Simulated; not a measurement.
# Pb2W2O8, LDA: a self-consistent calculation at fixed positions

Program: an electronic-structure code (development build), plane waves with its own PAW datasets. The cell matches entry 9009815 of the Crystallography Open Database, at 1.030 times its volume per atom.

## Input

Lengths are in Å, energies in eV and positions fractional. Keys for the starting density, mixing and convergence are left out.

```yaml
crystal:
  lattice:
    - [-2.75444294, 2.75444294, 6.05467113]
    - [2.75444294, -2.75444294, 6.05467113]
    - [2.75444294, 2.75444294, -6.05467113]
  atoms:
    - { symbol: Pb, position: [0.875, 0.625, 0.25] }
    - { symbol: Pb, position: [0.125, 0.375, 0.75] }
    - { symbol: W, position: [0.375, 0.125, 0.25], spin: 1.0 }
    - { symbol: W, position: [0.625, 0.875, 0.75], spin: 1.0 }
    - { symbol: O, position: [0.15252, 0.2735, 0.34106] }
    - { symbol: O, position: [0.7735, 0.93244, 0.12098] }
    - { symbol: O, position: [0.43244, 0.81146, 0.15894] }
    - { symbol: O, position: [0.31146, 0.65252, 0.37902] }
    - { symbol: O, position: [0.84748, 0.7265, 0.65894] }
    - { symbol: O, position: [0.2265, 0.06756, 0.87902] }
    - { symbol: O, position: [0.56756, 0.18854, 0.84106] }
    - { symbol: O, position: [0.68854, 0.34748, 0.62098] }
kpoints:
  mp_grid: { grid: [4, 4, 5], shift: [0.0, 0.0, 0.0] }
magnetization:
  spin_polarized: true
scf:
  occupations: { method: fermi_dirac, width: 0.0124 }
hamiltonian:
  pseudopotentials: { kind: paw }
  xc: lda
basis:
  ecutwfc: 420
```

## Result

- Free energy: -47908.8647 eV per cell, -3992.4054 eV per atom (its zero depends on the PAW datasets)
- Energy extrapolated to zero smearing: -47908.8647 eV per cell
- Valence electrons: 104
- k-points at the start of the run: 42
- Spin: collinear, with every site's spin moment under 0.01 μB

Electrons near each atom are the smooth valence density's integral over a sphere (radii in Å: Pb 1.40, W 1.40, O 0.95). The spheres may overlap, only waves up to 11 Å⁻¹ are summed, and the values aren't ionic charges.

| Atom | Electrons |
|---|---|
| Pb 1 | 11.74 |
| Pb 2 | 11.74 |
| W 3 | 13.96 |
| W 4 | 13.96 |
| O 5 | 5.71 |
| O 6 | 5.71 |
| O 7 | 5.71 |
| O 8 | 5.71 |
| O 9 | 5.71 |
| O 10 | 5.71 |
| O 11 | 5.71 |
| O 12 | 5.71 |

Long-wave Fourier components of the smooth valence density, as its integral over the cell times exp(-iG·r), in electrons:

| h k l | d, Å | Re | Im |
|---|---|---|---|
| 0 1 0 | 5.014 | 5.99 | 0.00 |
| 0 1 -1 | 5.014 | 5.99 | 0.00 |
| 1 0 0 | 5.014 | -5.99 | 0.00 |
| 1 0 -1 | 5.014 | 5.99 | 0.00 |
| 0 2 -1 | 3.276 | 33.2 | 0.00 |
| 1 1 0 | 3.276 | -33.2 | 0.00 |
| 1 1 -2 | 3.276 | 33.2 | 0.00 |
| 2 0 -1 | 3.276 | -33.2 | 0.00 |
| 1 2 -2 | 3.256 | 6.66 | 0.00 |
| 1 2 -1 | 3.256 | -6.66 | 0.00 |
| 2 1 -2 | 3.256 | -6.66 | 0.00 |
| 2 1 -1 | 3.256 | -6.66 | 0.00 |
| 2 2 -2 | 3.027 | -12.2 | 0.00 |
| 1 -1 1 | 2.754 | -7.17 | 0.00 |

This state isn't known to be the ground state.
